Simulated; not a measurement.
# MnCo2InZn2C2O6, PBE +U: a self-consistent calculation at fixed positions

Program: an electronic-structure code (development build), plane waves with its own PAW datasets. The cell is a stack of two films. It was generated, and needn't be a real material.

## Input

Lengths are in Å, energies in eV and positions fractional. Keys for the starting density, mixing and convergence are left out.

```yaml
crystal:
  lattice:
    - [4.529056, -0.008134, -0.052747]
    - [-2.257481, -3.929818, 0.03323]
    - [-0.1116, -0.01675, 9.560134]
  atoms:
    - { symbol: Mn, position: [0.594505, 0.773656, 0.040541] }
    - { symbol: Co, position: [0.603177, 0.787096, 0.299844] }
    - { symbol: Co, position: [0.253789, 0.110433, 0.129383] }
    - { symbol: In, position: [0.930142, 0.445141, 0.215315] }
    - { symbol: Zn, position: [0.34187, 0.352119, 0.868953] }
    - { symbol: Zn, position: [0.677486, 0.03449, 0.579889] }
    - { symbol: C, position: [0.001727, 0.690801, 0.723947] }
    - { symbol: C, position: [0.337965, 0.360186, 0.439265] }
    - { symbol: O, position: [0.01095, 0.964193, 0.725706] }
    - { symbol: O, position: [0.273588, 0.68719, 0.724355] }
    - { symbol: O, position: [0.718435, 0.405313, 0.730297] }
    - { symbol: O, position: [0.333588, 0.079137, 0.440757] }
    - { symbol: O, position: [0.060231, 0.357622, 0.443092] }
    - { symbol: O, position: [0.612315, 0.635932, 0.438379] }
kpoints:
  mp_grid: { grid: [5, 5, 2], shift: [0.5, 0.5, 0.0] }
magnetization:
  spin_polarized: false
scf:
  occupations: { method: fermi_dirac }
  lower_state_search: "off"
hamiltonian:
  pseudopotentials: { kind: paw }
  xc: pbe
  hubbard:
    projectors: all-electron-ortho-atomic
    sites:
      - { species: Co, l: d, u_eff: 6.63 }
      - { species: Mn, l: d, u_eff: 2.11 }
total_charge: 1
basis:
  ecutwfc: 420
```

## Result

- Free energy: -30281.6244 eV per cell, -2162.9732 eV per atom (its zero depends on the PAW datasets)
- Energy extrapolated to zero smearing: -30281.5792 eV per cell
- Valence electrons: 129
- k-points at the start of the run: 26
- Spin: not polarised

Electrons near each atom are the smooth valence density's integral over a sphere (radii in Å: Mn 1.40, Co 1.39, In 1.40, Zn 1.40, C 1.06, O 0.95). The spheres may overlap, only waves up to 11 Å⁻¹ are summed, and the values aren't ionic charges.

| Atom | Electrons |
|---|---|
| Mn 1 | 14.05 |
| Co 2 | 18.18 |
| Co 3 | 16.25 |
| In 4 | 11.43 |
| Zn 5 | 11.26 |
| Zn 6 | 11.20 |
| C 7 | 6.40 |
| C 8 | 6.36 |
| O 9 | 6.06 |
| O 10 | 6.02 |
| O 11 | 5.95 |
| O 12 | 5.96 |
| O 13 | 6.01 |
| O 14 | 6.40 |

Eigenvalues of the Hubbard occupation matrices (for one spin):

- Mn 1 3d: 0.08 0.22 0.81 0.90 0.92
- Co 2 3d: 0.22 0.89 0.93 0.95 0.97
- Co 3 3d: 0.07 0.93 0.94 0.98 0.98

Long-wave Fourier components of the smooth valence density, as its integral over the cell times exp(-iG·r), in electrons:

| h k l | d, Å | Re | Im |
|---|---|---|---|
| 0 0 1 | 9.558 | -2.38 | -15.8 |
| 0 0 2 | 4.779 | -10.7 | -7.89 |
| 0 1 0 | 3.934 | 4.79 | 4.49 |
| 1 0 0 | 3.931 | -19.6 | -0.14 |
| 1 -1 0 | 3.918 | 17.5 | 14.6 |
| 1 0 -1 | 3.659 | -6.12 | -19.1 |
| 1 -1 -1 | 3.654 | 5.48 | -2.54 |
| 0 1 1 | 3.642 | 4.07 | -3.58 |
| 0 1 -1 | 3.633 | -8.37 | 3.52 |
| 1 0 1 | 3.612 | 0.92 | -6.06 |
| 1 -1 1 | 3.598 | 21.4 | -12.0 |
| 0 0 3 | 3.186 | -3.97 | -16.9 |
| 1 0 -2 | 3.064 | -16.7 | 7.25 |
| 1 -1 -2 | 3.063 | 17.4 | -4.38 |

This state isn't known to be the ground state.
